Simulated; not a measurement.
# NiRh2Se4Ir, r2SCAN0: a self-consistent calculation at fixed positions

Program: an electronic-structure code (development build), plane waves with its own PAW datasets. The cell is a crystal's, with a point defect. It was generated, and needn't be a real material.

## Input

Lengths are in Å, energies in eV and positions fractional. Keys for the starting density, mixing and convergence are left out.

```yaml
crystal:
  lattice:
    - [-0.043507, 3.84478, 0.056517]
    - [6.571348, -0.0749, 0.178194]
    - [-3.239429, 1.873401, -5.700492]
  atoms:
    - { symbol: Ni, position: [0.984957, 0.010695, 0.991055] }
    - { symbol: Rh, position: [0.238549, 0.708158, 0.466476] }
    - { symbol: Rh, position: [0.724014, 0.294691, 0.549056] }
    - { symbol: Se, position: [0.342991, 0.996529, 0.278078] }
    - { symbol: Se, position: [0.614387, 0.016387, 0.723263] }
    - { symbol: Se, position: [0.899705, 0.481427, 0.241152] }
    - { symbol: Se, position: [0.118609, 0.54109, 0.755145] }
    - { symbol: Ir, position: [0.469779, 0.454321, 0.951026] }
kpoints:
  mp_grid: { grid: [4, 2, 2], shift: [0, 0, 0] }
magnetization:
  spin_polarized: false
scf:
  occupations: { method: cold, width: 0.1013 }
hamiltonian:
  pseudopotentials: { kind: paw }
  xc: r2scan0
total_charge: -2
basis:
  ecutwfc: 500
```

## Result

The hybrid ran on the mesh above. Its free energy and density were then corrected to a 5×3×3 mesh, by adding the change that an r2SCAN run showed between the two meshes.

- Free energy: -52493.8934 eV per cell, -6561.7367 eV per atom (its zero depends on the PAW datasets)
- Valence electrons: 135
- k-points at the start of the run: 12
- Spin: not polarised

Electrons near each atom are the smooth valence density's integral over a sphere (radii in Å: Ni 1.38, Rh 1.40, Se 1.40, Ir 1.40). The spheres may overlap, only waves up to 11 Å⁻¹ are summed, and the values aren't ionic charges.

| Atom | Electrons |
|---|---|
| Ni 1 | 17.54 |
| Rh 2 | 16.64 |
| Rh 3 | 16.83 |
| Se 4 | 15.14 |
| Se 5 | 15.33 |
| Se 6 | 15.53 |
| Se 7 | 15.55 |
| Ir 8 | 16.49 |

Long-wave Fourier components of the smooth valence density, as its integral over the cell times exp(-iG·r), in electrons:

| h k l | d, Å | Re | Im |
|---|---|---|---|
| 0 1 -1 | 5.716 | -0.31 | -1.81 |
| 0 1 0 | 5.640 | -4.81 | -4.32 |
| 0 0 1 | 5.638 | -1.84 | 6.71 |
| 1 0 0 | 3.672 | 4.95 | -4.22 |
| 1 0 1 | 3.604 | 0.13 | -6.41 |
| 1 -1 1 | 3.351 | 22.9 | 4.72 |
| 0 2 -1 | 3.286 | 32.5 | 2.53 |
| 1 1 0 | 3.285 | 17.8 | 8.42 |
| 0 1 -2 | 3.285 | 11.1 | 0.04 |
| 0 1 1 | 3.241 | 9.24 | -6.47 |
| 1 -1 0 | 2.904 | -30.2 | -4.16 |
| 1 1 -1 | 2.881 | 36.5 | -2.45 |
| 0 2 -2 | 2.858 | -36.6 | -0.71 |
| 1 -1 2 | 2.857 | 37.1 | 11.6 |

This state isn't known to be the ground state.
